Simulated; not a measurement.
# HfGaNi2, a composed functional: a self-consistent calculation at fixed positions

Program: an electronic-structure code (development build), plane waves with its own PAW datasets. The cell is a known structure type with other elements put in, then strained and with its atoms displaced. It was generated, and needn't be a real material.

## Input

Lengths are in Å, energies in eV and positions fractional. Keys for the starting density, mixing and convergence are left out.

```yaml
crystal:
  lattice:
    - [0.113475, 3.155095, 3.029782]
    - [3.161484, 0.050953, 3.092305]
    - [3.18912, 3.245253, 0.023317]
  atoms:
    - { symbol: Hf, position: [0.51682, 0.491696, 0.472209] }
    - { symbol: Ga, position: [0.981496, 0.979564, 0.013748] }
    - { symbol: Ni, position: [0.235766, 0.219717, 0.283626] }
    - { symbol: Ni, position: [0.78405, 0.723556, 0.743826] }
kpoints:
  mp_grid: { grid: [4, 3, 3], shift: [0, 0, 0] }
magnetization:
  spin_polarized: false
scf:
  occupations: { method: fermi_dirac }
hamiltonian:
  pseudopotentials: { kind: paw }
  xc: { exchange: pbe, correlation: pbe, exx: { coeff: 0.061 } }
basis:
  ecutwfc: 420
```

## Result

The hybrid ran on the mesh above. Its free energy and density were then corrected to a 5×5×5 mesh, by adding the change that a PBE run showed between the two meshes.

- Free energy: -31184.2702 eV per cell, -7796.0676 eV per atom (its zero depends on the PAW datasets)
- Valence electrons: 75
- k-points at the start of the run: 19
- Spin: not polarised

Electrons near each atom are the smooth valence density's integral over a sphere (radii in Å: Hf 1.40, Ga 1.40, Ni 1.38). The spheres may overlap, only waves up to 11 Å⁻¹ are summed, and the values aren't ionic charges.

| Atom | Electrons |
|---|---|
| Hf 1 | 24.03 |
| Ga 2 | 12.12 |
| Ni 3 | 17.76 |
| Ni 4 | 17.75 |

Long-wave Fourier components of the smooth valence density, as the integral over the cell of the density times exp(-iG·r), in electrons:

| h k l | d, Å | Re | Im |
|---|---|---|---|
| 1 1 1 | 3.665 | -10.6 | -0.81 |
| 0 0 1 | 3.627 | -12.8 | -3.93 |
| 0 1 0 | 3.590 | -9.04 | 0.34 |
| 1 0 0 | 3.493 | -4.71 | 2.88 |
| 1 0 1 | 3.172 | -0.41 | 5.70 |
| 0 1 1 | 3.115 | -0.93 | 1.86 |
| 1 1 0 | 3.048 | -0.59 | -1.87 |
| 1 1 2 | 2.275 | 43.9 | 3.28 |
| 0 1 -1 | 2.213 | 42.3 | 5.82 |
| 1 2 1 | 2.210 | 42.6 | 9.11 |
| 2 1 1 | 2.183 | 42.4 | 1.49 |
| 1 -1 0 | 2.174 | 41.9 | -7.44 |
| 1 0 -1 | 2.149 | 41.0 | -1.63 |
| 1 0 2 | 1.929 | -2.67 | -3.65 |

This state isn't known to be the ground state. Spin polarisation was switched off, and a magnetic state may lie much lower.
